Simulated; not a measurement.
# Te2Zr6Co, HSE06: a self-consistent calculation at fixed positions

Program: an electronic-structure code (development build), plane waves with its own PAW datasets. The cell is a known structure type with other elements put in, at an estimated volume. It was generated, and needn't be a real material.

## Input

Lengths are in Å, energies in eV and positions fractional. Keys for the starting density, mixing and convergence are left out.

```yaml
crystal:
  lattice:
    - [7.833023, 0.0, 0.0]
    - [-3.916512, 6.783601, 0.0]
    - [0.0, 0.0, 3.664337]
  atoms:
    - { symbol: Te, position: [0.3333, 0.6667, 0.5] }
    - { symbol: Te, position: [0.6667, 0.3333, 0.5] }
    - { symbol: Zr, position: [0.5961, 0.0, 0.0] }
    - { symbol: Zr, position: [0.4039, 0.4039, 0.0] }
    - { symbol: Zr, position: [0.0, 0.5961, 0.0] }
    - { symbol: Zr, position: [0.2428, 0.0, 0.5] }
    - { symbol: Zr, position: [0.7572, 0.7572, 0.5] }
    - { symbol: Zr, position: [0.0, 0.2428, 0.5] }
    - { symbol: Co, position: [0.0, 0.0, 0.0] }
kpoints:
  mp_grid: { grid: [2, 2, 3], shift: [0, 0, 0] }
magnetization:
  spin_polarized: false
scf:
  occupations: { method: fermi_dirac }
hamiltonian:
  pseudopotentials: { kind: paw }
  xc: hse06
basis:
  ecutwfc: 420
```

## Result

The hybrid ran on the mesh above. Its free energy and density were then corrected to a 3×3×5 mesh, by adding the change that a PBE run showed between the two meshes.

- Free energy: -44214.3864 eV per cell, -4912.7096 eV per atom (its zero depends on the PAW datasets)
- Valence electrons: 121
- k-points at the start of the run: 6
- Spin: not polarised

Electrons near each atom are the smooth valence density's integral over a sphere (radii in Å: Te 1.40, Zr 1.40, Co 1.39). The spheres may overlap, only waves up to 11 Å⁻¹ are summed, and the values aren't ionic charges.

| Atom | Electrons |
|---|---|
| Te 1 | 14.35 |
| Te 2 | 14.35 |
| Zr 3 | 9.95 |
| Zr 4 | 9.95 |
| Zr 5 | 9.95 |
| Zr 6 | 10.00 |
| Zr 7 | 9.99 |
| Zr 8 | 10.00 |
| Co 9 | 16.94 |

Long-wave Fourier components of the smooth valence density, as its integral over the cell times exp(-iG·r), in electrons:

| h k l | d, Å | Re | Im |
|---|---|---|---|
| 1 0 0 | 6.784 | 6.52 | 0.00 |
| 0 1 0 | 6.784 | 6.52 | 0.00 |
| 1 -1 0 | 6.784 | 6.50 | 0.00 |
| 1 1 0 | 3.917 | 20.1 | 1.24 |
| 1 -2 0 | 3.917 | 20.1 | 1.24 |
| 2 -1 0 | 3.917 | 20.1 | -1.24 |
| 0 0 1 | 3.664 | -7.78 | 0.00 |
| 2 0 0 | 3.392 | 7.86 | 0.00 |
| 0 2 0 | 3.392 | 7.86 | 0.00 |
| 2 -2 0 | 3.392 | 7.89 | 0.00 |
| 1 0 1 | 3.224 | 12.0 | 0.00 |
| 1 0 -1 | 3.224 | 12.0 | 0.00 |
| 0 1 1 | 3.224 | 12.0 | 0.00 |
| 0 1 -1 | 3.224 | 12.0 | 0.00 |

This state isn't known to be the ground state.
